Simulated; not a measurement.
# Sb2Cu3K3, r2SCANh: a self-consistent calculation at fixed positions

Program: an electronic-structure code (development build), plane waves with its own PAW datasets. The cell is a known structure type with other elements put in, then strained and with its atoms displaced. It was generated, and needn't be a real material.

## Input

Lengths are in Å, energies in eV and positions fractional. Keys for the starting density, mixing and convergence are left out.

```yaml
crystal:
  lattice:
    - [2.961393, 5.172626, 0.059533]
    - [-3.009086, 5.200161, 0.057074]
    - [0.018753, -3.379405, 7.004667]
  atoms:
    - { symbol: Sb, position: [0.754222, 0.746913, 0.254595] }
    - { symbol: Sb, position: [0.221227, 0.24798, 0.769385] }
    - { symbol: Cu, position: [0.522391, 0.483827, 0.993225] }
    - { symbol: Cu, position: [0.988926, 0.503268, 0.982134] }
    - { symbol: Cu, position: [0.510406, 0.989501, 0.995317] }
    - { symbol: K, position: [0.472579, 0.4973, 0.491427] }
    - { symbol: K, position: [0.074381, 0.105947, 0.282507] }
    - { symbol: K, position: [0.877877, 0.907844, 0.712381] }
kpoints:
  mp_grid: { grid: [2, 2, 2], shift: [0, 0, 0] }
magnetization:
  spin_polarized: false
scf:
  occupations: { method: fermi_dirac }
hamiltonian:
  pseudopotentials: { kind: paw }
  xc: r2scanh
basis:
  ecutwfc: 500
```

## Result

The hybrid ran on the mesh above. Its free energy and density were then corrected to a 4×4×3 mesh, by adding the change that an r2SCAN run showed between the two meshes.

- Free energy: -37518.3287 eV per cell, -4689.7911 eV per atom (its zero depends on the PAW datasets)
- Valence electrons: 114
- k-points at the start of the run: 8
- Spin: not polarised

Electrons near each atom are the smooth valence density's integral over a sphere (radii in Å: Sb 1.40, Cu 1.40, K 1.40). The spheres may overlap, only waves up to 11 Å⁻¹ are summed, and the values aren't ionic charges.

| Atom | Electrons |
|---|---|
| Sb 1 | 13.36 |
| Sb 2 | 13.52 |
| Cu 3 | 18.40 |
| Cu 4 | 18.77 |
| Cu 5 | 18.57 |
| K 6 | 7.81 |
| K 7 | 7.87 |
| K 8 | 7.86 |

Long-wave Fourier components of the smooth valence density, as its integral over the cell times exp(-iG·r), in electrons:

| h k l | d, Å | Re | Im |
|---|---|---|---|
| 0 0 1 | 7.042 | 44.0 | 2.73 |
| 0 1 0 | 5.057 | -12.8 | -0.87 |
| 1 0 0 | 5.021 | -10.0 | 5.40 |
| 1 1 -1 | 5.010 | -15.7 | -0.29 |
| 1 1 0 | 4.696 | -29.6 | -1.97 |
| 0 1 -1 | 4.643 | -28.4 | -0.88 |
| 1 0 -1 | 4.610 | -27.9 | 1.88 |
| 0 1 1 | 3.723 | 2.24 | -2.83 |
| 1 0 1 | 3.711 | 1.93 | 4.91 |
| 1 1 -2 | 3.659 | 1.79 | 6.53 |
| 0 0 2 | 3.521 | 21.5 | 9.06 |
| 1 1 1 | 3.312 | -30.0 | -5.51 |
| 0 1 -2 | 3.261 | -32.2 | 4.52 |
| 1 0 -2 | 3.248 | -34.2 | 0.44 |

This state isn't known to be the ground state.
